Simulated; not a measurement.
# Y2Nb2O6, BLYP: a self-consistent calculation at fixed positions

Program: an electronic-structure code (development build), plane waves with its own PAW datasets. The cell is a known structure type with other elements put in, at an estimated volume. It was generated, and needn't be a real material.

## Input

Lengths are in Å, energies in eV and positions fractional. Keys for the starting density, mixing and convergence are left out.

```yaml
crystal:
  lattice:
    - [2.87260488, 4.97549665, 0.0]
    - [-2.87260488, 4.97549665, 0.0]
    - [-2.87260488, 1.65849491, 5.01358594]
  atoms:
    - { symbol: "Y", position: [0.25, 0.5, 0.75] }
    - { symbol: "Y", position: [0.75, 0.5, 0.25] }
    - { symbol: Nb, position: [0.0, 0.0, 0.0] }
    - { symbol: Nb, position: [0.5, 0.0, 0.5] }
    - { symbol: O, position: [0.1435, 0.1065, 0.2499] }
    - { symbol: O, position: [0.75, 0.8936, 0.2499] }
    - { symbol: O, position: [0.3564, 0.5001, 0.2499] }
    - { symbol: O, position: [0.8565, 0.8935, 0.7501] }
    - { symbol: O, position: [0.25, 0.1064, 0.7501] }
    - { symbol: O, position: [0.6436, 0.4999, 0.7501] }
kpoints:
  mp_grid: { grid: [4, 4, 4], shift: [0.0, 0.0, 0.5] }
magnetization:
  spin_polarized: false
scf:
  occupations: { method: fermi_dirac }
  lower_state_search: "off"
hamiltonian:
  pseudopotentials: { kind: paw }
  xc: blyp
basis:
  ecutwfc: 420
```

## Result

- Free energy: -20281.3262 eV per cell, -2028.1326 eV per atom (its zero depends on the PAW datasets)
- Energy extrapolated to zero smearing: -20281.2054 eV per cell
- Valence electrons: 84
- k-points at the start of the run: 12
- Spin: not polarised

Electrons near each atom are the smooth valence density's integral over a sphere (radii in Å: Y 1.40, Nb 1.40, O 0.95). The spheres may overlap, only waves up to 11 Å⁻¹ are summed, and the values aren't ionic charges.

| Atom | Electrons |
|---|---|
| Y 1 | 8.84 |
| Y 2 | 8.84 |
| Nb 3 | 11.42 |
| Nb 4 | 11.41 |
| O 5 | 5.69 |
| O 6 | 5.69 |
| O 7 | 5.69 |
| O 8 | 5.69 |
| O 9 | 5.69 |
| O 10 | 5.69 |

Long-wave Fourier components of the smooth valence density, as its integral over the cell times exp(-iG·r), in electrons:

| h k l | d, Å | Re | Im |
|---|---|---|---|
| 0 0 1 | 5.014 | 0.02 | 0.00 |
| 0 1 0 | 4.149 | 9.76 | 0.00 |
| 1 0 -1 | 4.149 | 9.76 | 0.00 |
| 1 1 1 | 4.149 | 9.76 | 0.00 |
| 0 1 2 | 3.000 | 18.9 | 0.00 |
| 1 0 1 | 3.000 | 18.9 | 0.00 |
| 1 1 -1 | 3.000 | 18.9 | 0.00 |
| 2 1 0 | 2.873 | 11.0 | 0.00 |
| 1 2 1 | 2.873 | 11.0 | 0.00 |
| 1 -1 -1 | 2.873 | 11.0 | 0.00 |
| 0 0 2 | 2.507 | -21.4 | 0.00 |
| 2 1 1 | 2.493 | -17.4 | 0.00 |
| 1 2 0 | 2.493 | -17.4 | 0.00 |
| 1 2 2 | 2.493 | 17.4 | 0.00 |

This state isn't known to be the ground state.
